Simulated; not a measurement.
# Ti2N2Br2, PBE: a self-consistent calculation at fixed positions

Program: an electronic-structure code (development build), plane waves with its own PAW datasets. The cell is strained, with displaced atoms. It was generated, and needn't be a real material.

## Input

Lengths are in Å, energies in eV and positions fractional. Keys for the starting density, mixing and convergence are left out.

```yaml
crystal:
  lattice:
    - [3.890957, 0.006438, 0.052416]
    - [0.005491, 3.470235, 0.102054]
    - [0.111212, 0.253901, 7.922072]
  atoms:
    - { symbol: Ti, position: [0.993016, 0.515414, 0.08103] }
    - { symbol: Ti, position: [0.495079, 0.969911, 0.921032] }
    - { symbol: "N", position: [0.994508, 0.985993, 0.959603] }
    - { symbol: "N", position: [0.492879, 0.503607, 0.061417] }
    - { symbol: Br, position: [0.009165, 0.98255, 0.331972] }
    - { symbol: Br, position: [0.50176, 0.47564, 0.674218] }
kpoints:
  mp_grid: { grid: [5, 5, 3], shift: [0.0, 0.0, 0.5] }
magnetization:
  spin_polarized: false
scf:
  occupations: { method: fermi_dirac }
  lower_state_search: "off"
hamiltonian:
  pseudopotentials: { kind: paw }
  xc: pbe
basis:
  ecutwfc: 420
```

## Result

- Free energy: -11341.3402 eV per cell, -1890.2234 eV per atom (its zero depends on the PAW datasets)
- Energy extrapolated to zero smearing: -11341.3374 eV per cell
- Valence electrons: 48
- k-points at the start of the run: 38
- Spin: not polarised

Electrons near each atom are the smooth valence density's integral over a sphere (radii in Å: Ti 1.40, N 1.02, Br 1.40). The spheres may overlap, only waves up to 11 Å⁻¹ are summed, and the values aren't ionic charges.

| Atom | Electrons |
|---|---|
| Ti 1 | 11.88 |
| Ti 2 | 11.67 |
| N 3 | 5.09 |
| N 4 | 5.03 |
| Br 5 | 6.09 |
| Br 6 | 6.10 |

Long-wave Fourier components of the smooth valence density, as the integral over the cell of the density times exp(-iG·r), in electrons:

| h k l | d, Å | Re | Im |
|---|---|---|---|
| 0 0 1 | 7.909 | 22.2 | -0.63 |
| 0 0 2 | 3.954 | 11.1 | -0.79 |
| 1 0 0 | 3.890 | 0.01 | -0.13 |
| 1 0 1 | 3.529 | -0.04 | -11.6 |
| 0 1 0 | 3.465 | -0.10 | 2.58 |
| 1 0 -1 | 3.453 | 0.02 | 11.6 |
| 0 1 1 | 3.248 | 0.37 | 6.21 |
| 0 1 -1 | 3.105 | -0.39 | -1.57 |
| 1 0 2 | 2.812 | 0.95 | -3.52 |
| 1 0 -2 | 2.736 | 0.12 | 3.81 |
| 0 1 2 | 2.689 | -0.34 | 20.0 |
| 0 0 3 | 2.636 | 8.75 | -0.98 |
| 1 1 0 | 2.590 | -2.40 | -0.20 |
| 1 -1 0 | 2.585 | -2.45 | -0.53 |

This state isn't known to be the ground state.
